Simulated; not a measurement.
# Mg4Bi4Ca2, a composed functional: a self-consistent calculation at fixed positions

Program: an electronic-structure code (development build), plane waves with its own PAW datasets. The cell is a known structure type with other elements put in, at an estimated volume, with no exact symmetry. It was generated, and needn't be a real material.

## Input

Lengths are in Å, energies in eV and positions fractional. Keys for the starting density, mixing and convergence are left out.

```yaml
crystal:
  lattice:
    - [7.30269327, 4.25944385, 0.08536126]
    - [-2.43492269, 4.26064262, -0.0379106]
    - [0.10007726, -0.01329673, 8.02273517]
  atoms:
    - { symbol: Mg, position: [0.150435, 0.501641, 0.615755] }
    - { symbol: Mg, position: [0.684993, 0.991755, 0.624866] }
    - { symbol: Mg, position: [0.319778, 0.016592, 0.380823] }
    - { symbol: Mg, position: [0.85163, 0.510126, 0.355855] }
    - { symbol: Bi, position: [0.174776, 0.541166, 0.253605] }
    - { symbol: Bi, position: [0.667775, 0.9817, 0.236678] }
    - { symbol: Bi, position: [0.3139, 0.00896, 0.725868] }
    - { symbol: Bi, position: [0.824391, 0.517387, 0.76136] }
    - { symbol: Ca, position: [0.99533, 0.012042, 0.99261] }
    - { symbol: Ca, position: [0.498098, 0.483772, 0.006491] }
kpoints:
  mp_grid: { grid: [2, 4, 3], shift: [0.0, 0.0, 0.5] }
magnetization:
  spin_polarized: false
scf:
  occupations: { method: fermi_dirac, width: 0.0194 }
  lower_state_search: "off"
hamiltonian:
  pseudopotentials: { kind: paw }
  xc:
    exchange: { pbe: { weight: 1.0, kappa: 0.691, mu: 0.1814 } }
    correlation: { pbe: { weight: 1.0, beta: 0.0514 } }
basis:
  ecutwfc: 420
```

## Result

- Free energy: -60651.8374 eV per cell, -6065.1837 eV per atom (its zero depends on the PAW datasets)
- Energy extrapolated to zero smearing: -60651.8374 eV per cell
- Valence electrons: 120
- k-points at the start of the run: 14
- Spin: not polarised

Electrons near each atom are the smooth valence density's integral over a sphere (radii in Å: Mg 1.40, Bi 1.40, Ca 1.40). The spheres may overlap, only waves up to 11 Å⁻¹ are summed, and the values aren't ionic charges.

| Atom | Electrons |
|---|---|
| Mg 1 | 8.85 |
| Mg 2 | 8.76 |
| Mg 3 | 8.86 |
| Mg 4 | 8.79 |
| Bi 5 | 13.04 |
| Bi 6 | 12.97 |
| Bi 7 | 13.00 |
| Bi 8 | 13.00 |
| Ca 9 | 8.30 |
| Ca 10 | 8.30 |

Long-wave Fourier components of the smooth valence density, as its integral over the cell times exp(-iG·r), in electrons:

| h k l | d, Å | Re | Im |
|---|---|---|---|
| 1 0 0 | 8.453 | 3.65 | -0.49 |
| 0 0 1 | 8.021 | -8.60 | -0.96 |
| 1 0 1 | 5.878 | -2.20 | 6.31 |
| 1 0 -1 | 5.761 | -0.50 | 3.61 |
| 0 1 0 | 4.907 | 0.33 | 3.78 |
| 1 1 0 | 4.260 | -22.9 | 1.76 |
| 1 -1 0 | 4.227 | -19.3 | -2.54 |
| 2 0 0 | 4.226 | -27.0 | -0.62 |
| 0 1 -1 | 4.215 | -4.66 | -2.61 |
| 0 1 1 | 4.157 | 1.08 | 0.41 |
| 0 0 2 | 4.010 | -27.3 | -3.00 |
| 1 -1 1 | 3.776 | 38.2 | 4.82 |
| 2 0 1 | 3.771 | 11.3 | -1.94 |
| 1 1 -1 | 3.768 | 8.23 | 1.02 |

This state isn't known to be the ground state.
